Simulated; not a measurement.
# RuNaO2, a composed functional: a self-consistent calculation at fixed positions

Program: an electronic-structure code (development build), plane waves with its own PAW datasets. The cell is strained, with displaced atoms. It was generated, and needn't be a real material.

## Input

Lengths are in Å, energies in eV and positions fractional. Keys for the starting density, mixing and convergence are left out.

```yaml
crystal:
  lattice:
    - [1.537117, 2.585966, 0.019323]
    - [-1.405954, 2.510239, -0.027931]
    - [0.042345, -1.707784, 5.425629]
  atoms:
    - { symbol: Ru, position: [0.497263, 0.514147, 0.494647], spin: 2.0 }
    - { symbol: Na, position: [0.022158, 0.989168, 0.994584] }
    - { symbol: O, position: [0.216555, 0.242542, 0.706016] }
    - { symbol: O, position: [0.714424, 0.791694, 0.302841] }
kpoints:
  mp_grid: { grid: [7, 7, 4], shift: [0, 0, 0] }
magnetization:
  spin_polarized: true
scf:
  occupations: { method: fermi_dirac, width: 0.0717 }
hamiltonian:
  pseudopotentials: { kind: paw }
  xc: { exchange: pbe, correlation: pbe, exx: { coeff: 0.137 } }
basis:
  ecutwfc: 420
```

## Result

- Free energy: -8499.4502 eV per cell, -2124.8625 eV per atom (its zero depends on the PAW datasets)
- Energy extrapolated to zero smearing: -8499.4473 eV per cell
- Valence electrons: 37
- k-points at the start of the run: 99
- Spin: collinear
- Total spin moment of the cell: about 1.0 μB

Electrons near each atom are the smooth valence density's integral over a sphere (radii in Å: Ru 1.40, Na 1.40, O 0.95). The spheres may overlap, only waves up to 11 Å⁻¹ are summed, and the values aren't ionic charges. The spin moments are the program's own, from other spheres that don't overlap.

| Atom | Electrons | Spin moment, μB |
|---|---|---|
| Ru 1 | 15.94 | 0.61 |
| Na 2 | 8.58 | 0.00 |
| O 3 | 5.79 | 0.07 |
| O 4 | 5.86 | 0.07 |

Long-wave Fourier components of the smooth valence density, as the integral over the cell of the density times exp(-iG·r), in electrons:

| h k l | d, Å | Re | Im |
|---|---|---|---|
| 0 0 1 | 5.421 | -8.75 | -0.06 |
| 0 0 2 | 2.710 | 8.08 | 1.41 |
| 1 0 0 | 2.582 | -2.15 | -1.05 |
| 1 1 -1 | 2.517 | -0.67 | 0.34 |
| 1 0 -1 | 2.461 | 6.71 | -2.98 |
| 0 1 0 | 2.451 | -0.59 | 0.99 |
| 1 1 0 | 2.426 | 6.24 | -1.81 |
| 0 1 -1 | 2.401 | 6.14 | -0.13 |
| 1 0 1 | 2.219 | 19.0 | 0.99 |
| 1 1 -2 | 2.162 | 18.0 | -0.70 |
| 0 1 1 | 2.096 | 17.6 | -0.57 |
| 1 0 -2 | 2.007 | 2.66 | 0.13 |
| 0 1 -2 | 2.006 | 2.16 | 0.77 |
| 1 1 1 | 2.000 | 2.05 | 0.24 |

This state isn't known to be the ground state.
